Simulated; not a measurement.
# O3Ge2Bi2, a composed functional: a self-consistent calculation at fixed positions

Program: an electronic-structure code (development build), plane waves with its own PAW datasets. The cell is a known structure type with other elements put in, at an estimated volume. It was generated, and needn't be a real material.

## Input

Lengths are in Å, energies in eV and positions fractional. Keys for the starting density, mixing and convergence are left out.

```yaml
crystal:
  lattice:
    - [2.782136, 4.818801, 0.0]
    - [-2.782136, 4.818801, 0.0]
    - [0.0, -3.212531, 4.602154]
  atoms:
    - { symbol: O, position: [0.0, 0.0, 0.5] }
    - { symbol: O, position: [0.5, 0.0, 0.5] }
    - { symbol: O, position: [0.0, 0.5, 0.5] }
    - { symbol: Ge, position: [0.2351, 0.2351, 0.7053] }
    - { symbol: Ge, position: [0.7649, 0.7649, 0.2947] }
    - { symbol: Bi, position: [0.0, 0.0, 0.0] }
    - { symbol: Bi, position: [0.5, 0.5, 0.5] }
kpoints:
  mp_grid: { grid: [4, 4, 4], shift: [0.0, 0.0, 0.5] }
magnetization:
  spin_polarized: false
scf:
  occupations: { method: fermi_dirac }
  lower_state_search: "off"
hamiltonian:
  pseudopotentials: { kind: paw }
  xc: { exchange: { b88: 0.33, pbe: 0.67 }, correlation: lda }
basis:
  ecutwfc: 420
```

## Result

- Free energy: -35408.8256 eV per cell, -5058.4037 eV per atom (its zero depends on the PAW datasets)
- Energy extrapolated to zero smearing: -35408.7493 eV per cell
- Valence electrons: 76
- k-points at the start of the run: 10
- Spin: not polarised

Electrons near each atom are the smooth valence density's integral over a sphere (radii in Å: O 0.95, Ge 1.40, Bi 1.40). The spheres may overlap, only waves up to 11 Å⁻¹ are summed, and the values aren't ionic charges.

| Atom | Electrons |
|---|---|
| O 1 | 5.77 |
| O 2 | 5.77 |
| O 3 | 5.77 |
| Ge 4 | 13.68 |
| Ge 5 | 13.68 |
| Bi 6 | 12.66 |
| Bi 7 | 12.65 |

Long-wave Fourier components of the smooth valence density, as its integral over the cell times exp(-iG·r), in electrons:

| h k l | d, Å | Re | Im |
|---|---|---|---|
| 0 0 1 | 4.602 | -21.9 | 0.00 |
| 0 1 0 | 4.550 | 7.33 | 0.00 |
| 1 0 0 | 4.550 | 7.33 | 0.00 |
| 1 1 -1 | 4.550 | 7.33 | 0.00 |
| 1 1 0 | 3.951 | -6.65 | 0.00 |
| 0 1 -1 | 3.951 | -6.65 | 0.00 |
| 1 0 -1 | 3.951 | -6.65 | 0.00 |
| 0 1 1 | 2.806 | 27.5 | 0.00 |
| 1 0 1 | 2.806 | 27.5 | 0.00 |
| 1 1 -2 | 2.806 | 27.5 | 0.00 |
| 1 2 -1 | 2.782 | 28.6 | 0.00 |
| 1 -1 0 | 2.782 | 28.6 | 0.00 |
| 2 1 -1 | 2.782 | 28.6 | 0.00 |
| 0 1 -2 | 2.396 | 11.2 | 0.00 |

This state isn't known to be the ground state.
